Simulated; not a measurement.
# Sb2Ni2PrBe3Se3, a composed functional: a self-consistent calculation at fixed positions

Program: an electronic-structure code (development build), plane waves with its own PAW datasets. The cell is a stack of two films. It was generated, and needn't be a real material.

## Input

Lengths are in Å, energies in eV and positions fractional. Keys for the starting density, mixing and convergence are left out.

```yaml
crystal:
  lattice:
    - [3.921904, -0.016069, -0.06794]
    - [1.078312, -5.272445, -0.015831]
    - [-0.166962, -0.004587, 9.497555]
  atoms:
    - { symbol: Sb, position: [0.691944, 0.243296, 0.390594] }
    - { symbol: Sb, position: [0.050186, 0.501359, 0.05165] }
    - { symbol: Ni, position: [0.0805, 0.446813, 0.332299] }
    - { symbol: Ni, position: [0.66049, 0.289161, 0.10963] }
    - { symbol: Pr, position: [0.361485, 0.870363, 0.22022] }
    - { symbol: Be, position: [0.017802, 0.589301, 0.527144] }
    - { symbol: Be, position: [0.516386, 0.0819, 0.699901] }
    - { symbol: Be, position: [0.020299, 0.589712, 0.868104] }
    - { symbol: Se, position: [0.524364, 0.837728, 0.526847] }
    - { symbol: Se, position: [0.019895, 0.335099, 0.694184] }
    - { symbol: Se, position: [0.535059, 0.831604, 0.87242] }
kpoints:
  mp_grid: { grid: [5, 4, 2], shift: [0.5, 0.5, 0.0] }
magnetization:
  spin_polarized: false
scf:
  occupations: { method: fermi_dirac }
  lower_state_search: standard
hamiltonian:
  pseudopotentials: { kind: paw }
  xc: { exchange: r2scan, correlation: pbesol }
basis:
  ecutwfc: 500
```

## Result

- Free energy: -48407.0758 eV per cell, -4400.6433 eV per atom (its zero depends on the PAW datasets)
- Energy extrapolated to zero smearing: -48406.8970 eV per cell
- Valence electrons: 133
- k-points at the start of the run: 20
- Spin: not polarised

Electrons near each atom are the smooth valence density's integral over a sphere (radii in Å: Sb 1.40, Ni 1.38, Pr 1.40, Be 1.31, Se 1.40). The spheres may overlap, only waves up to 11 Å⁻¹ are summed, and the values aren't ionic charges.

| Atom | Electrons |
|---|---|
| Sb 1 | 13.50 |
| Sb 2 | 13.88 |
| Ni 3 | 18.26 |
| Ni 4 | 17.94 |
| Pr 5 | 10.44 |
| Be 6 | 2.42 |
| Be 7 | 2.29 |
| Be 8 | 3.13 |
| Se 9 | 15.36 |
| Se 10 | 15.37 |
| Se 11 | 15.28 |

Long-wave Fourier components of the smooth valence density, as its integral over the cell times exp(-iG·r), in electrons:

| h k l | d, Å | Re | Im |
|---|---|---|---|
| 0 0 1 | 9.493 | -1.23 | -20.0 |
| 0 1 0 | 5.268 | -18.9 | -13.7 |
| 0 0 2 | 4.747 | 0.39 | -0.20 |
| 0 1 1 | 4.609 | -20.9 | 14.4 |
| 0 1 -1 | 4.604 | 9.07 | -10.8 |
| 1 0 0 | 3.837 | -4.44 | 9.24 |
| 1 0 -1 | 3.601 | -2.57 | 4.27 |
| 0 1 2 | 3.528 | -9.04 | 14.4 |
| 0 1 -2 | 3.524 | 15.6 | 7.77 |
| 1 0 1 | 3.516 | -1.08 | 0.56 |
| 1 1 0 | 3.456 | -25.1 | -18.5 |
| 1 1 -1 | 3.280 | -10.7 | 21.1 |
| 1 1 1 | 3.216 | 24.7 | -7.46 |
| 0 0 3 | 3.164 | 4.79 | -15.0 |

This state isn't known to be the ground state.
